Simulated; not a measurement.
# Cl2N2Ti2, a composed functional: a self-consistent calculation at fixed positions

Program: an electronic-structure code (development build), plane waves with its own PAW datasets. The cell is strained, with displaced atoms. It was generated, and needn't be a real material.

## Input

Lengths are in Å, energies in eV and positions fractional. Keys for the starting density, mixing and convergence are left out.

```yaml
crystal:
  lattice:
    - [3.85966, -0.042911, -0.005074]
    - [-0.035511, 3.177633, -0.056593]
    - [-0.010057, -0.135542, 7.284275]
  atoms:
    - { symbol: Cl, position: [0.007771, 0.002543, 0.345482] }
    - { symbol: Cl, position: [0.525055, 0.51328, 0.676464] }
    - { symbol: "N", position: [0.010538, 0.037434, 0.936562] }
    - { symbol: "N", position: [0.505459, 0.499497, 0.03352] }
    - { symbol: Ti, position: [0.011806, 0.524872, 0.085211] }
    - { symbol: Ti, position: [0.508286, 0.006907, 0.907188] }
kpoints:
  mp_grid: { grid: [5, 6, 3], shift: [0.5, 0.5, 0.0] }
magnetization:
  spin_polarized: false
scf:
  occupations: { method: fermi_dirac, width: 0.0231 }
  lower_state_search: "off"
hamiltonian:
  pseudopotentials: { kind: paw }
  xc: { exchange: r2scan, correlation: pbe }
basis:
  ecutwfc: 500
```

## Result

- Free energy: -7955.3124 eV per cell, -1325.8854 eV per atom (its zero depends on the PAW datasets)
- Energy extrapolated to zero smearing: -7955.3124 eV per cell
- Valence electrons: 48
- k-points at the start of the run: 45
- Spin: not polarised

Electrons near each atom are the smooth valence density's integral over a sphere (radii in Å: Cl 1.28, N 1.02, Ti 1.40). The spheres may overlap, only waves up to 11 Å⁻¹ are summed, and the values aren't ionic charges.

| Atom | Electrons |
|---|---|
| Cl 1 | 6.28 |
| Cl 2 | 6.39 |
| N 3 | 5.22 |
| N 4 | 5.31 |
| Ti 5 | 11.95 |
| Ti 6 | 12.52 |

Long-wave Fourier components of the smooth valence density, as its integral over the cell times exp(-iG·r), in electrons:

| h k l | d, Å | Re | Im |
|---|---|---|---|
| 0 0 1 | 7.281 | 20.8 | 1.73 |
| 1 0 0 | 3.859 | -0.02 | 0.18 |
| 0 0 2 | 3.640 | 9.31 | 2.20 |
| 1 0 -1 | 3.414 | 0.58 | 12.6 |
| 1 0 1 | 3.405 | -1.70 | -13.5 |
| 0 1 0 | 3.175 | 0.00 | 0.26 |
| 0 1 -1 | 2.950 | -1.52 | -3.67 |
| 0 1 1 | 2.873 | -0.03 | 3.36 |
| 1 0 -2 | 2.652 | 0.60 | 2.93 |
| 1 0 2 | 2.644 | 0.46 | -3.70 |
| 1 -1 0 | 2.479 | -1.25 | -0.33 |
| 0 1 -2 | 2.437 | -2.31 | -18.3 |
| 0 0 3 | 2.427 | 7.00 | -0.10 |
| 1 1 0 | 2.425 | -1.37 | 0.26 |

This state isn't known to be the ground state.
